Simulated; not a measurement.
# Mg2Na2As2, a composed functional: a self-consistent calculation at fixed positions

Program: an electronic-structure code (development build), plane waves with its own PAW datasets. The cell is strained, with displaced atoms. It was generated, and needn't be a real material.

## Input

Lengths are in Å, energies in eV and positions fractional. Keys for the starting density, mixing and convergence are left out.

```yaml
crystal:
  lattice:
    - [4.510219, 0.007929, -0.030517]
    - [0.007929, 4.465153, 0.032446]
    - [-0.049261, 0.052374, 7.242229]
  atoms:
    - { symbol: Mg, position: [0.027117, 0.975753, 0.002857] }
    - { symbol: Mg, position: [0.50245, 0.499316, 0.013455] }
    - { symbol: Na, position: [0.496476, 0.989495, 0.627148] }
    - { symbol: Na, position: [0.97228, 0.500433, 0.362691] }
    - { symbol: As, position: [0.489001, 0.01942, 0.214388] }
    - { symbol: As, position: [0.997118, 0.506895, 0.778302] }
kpoints:
  mp_grid: { grid: [4, 4, 3], shift: [0.5, 0.0, 0.0] }
magnetization:
  spin_polarized: false
scf:
  occupations: { method: fermi_dirac }
  lower_state_search: "off"
hamiltonian:
  pseudopotentials: { kind: paw }
  xc: { exchange: slater, correlation: pbe }
basis:
  ecutwfc: 420
```

## Result

- Free energy: -16165.1875 eV per cell, -2694.1979 eV per atom (its zero depends on the PAW datasets)
- Energy extrapolated to zero smearing: -16165.1871 eV per cell
- Valence electrons: 68
- k-points at the start of the run: 24
- Spin: not polarised

Electrons near each atom are the smooth valence density's integral over a sphere (radii in Å: Mg 1.40, Na 1.40, As 1.40). The spheres may overlap, only waves up to 11 Å⁻¹ are summed, and the values aren't ionic charges.

| Atom | Electrons |
|---|---|
| Mg 1 | 9.00 |
| Mg 2 | 8.99 |
| Na 3 | 8.21 |
| Na 4 | 8.22 |
| As 5 | 14.06 |
| As 6 | 13.97 |

Long-wave Fourier components of the smooth valence density, as the integral over the cell of the density times exp(-iG·r), in electrons:

| h k l | d, Å | Re | Im |
|---|---|---|---|
| 0 0 1 | 7.241 | 12.7 | -1.14 |
| 1 0 0 | 4.510 | -0.22 | -0.77 |
| 0 1 0 | 4.465 | -0.17 | 0.77 |
| 1 0 -1 | 3.852 | -0.25 | -14.8 |
| 0 1 1 | 3.825 | -2.09 | -10.9 |
| 1 0 1 | 3.805 | -0.13 | 10.6 |
| 0 1 -1 | 3.776 | 2.29 | 12.0 |
| 0 0 2 | 3.621 | -6.89 | -2.59 |
| 1 1 0 | 3.179 | -19.8 | -1.15 |
| 1 -1 0 | 3.167 | -20.0 | -5.97 |
| 1 -1 -1 | 2.923 | 20.8 | -1.62 |
| 1 1 1 | 2.912 | 18.5 | 0.52 |
| 1 1 -1 | 2.910 | 18.9 | 1.65 |
| 1 -1 1 | 2.881 | 16.0 | -3.05 |

This state isn't known to be the ground state.
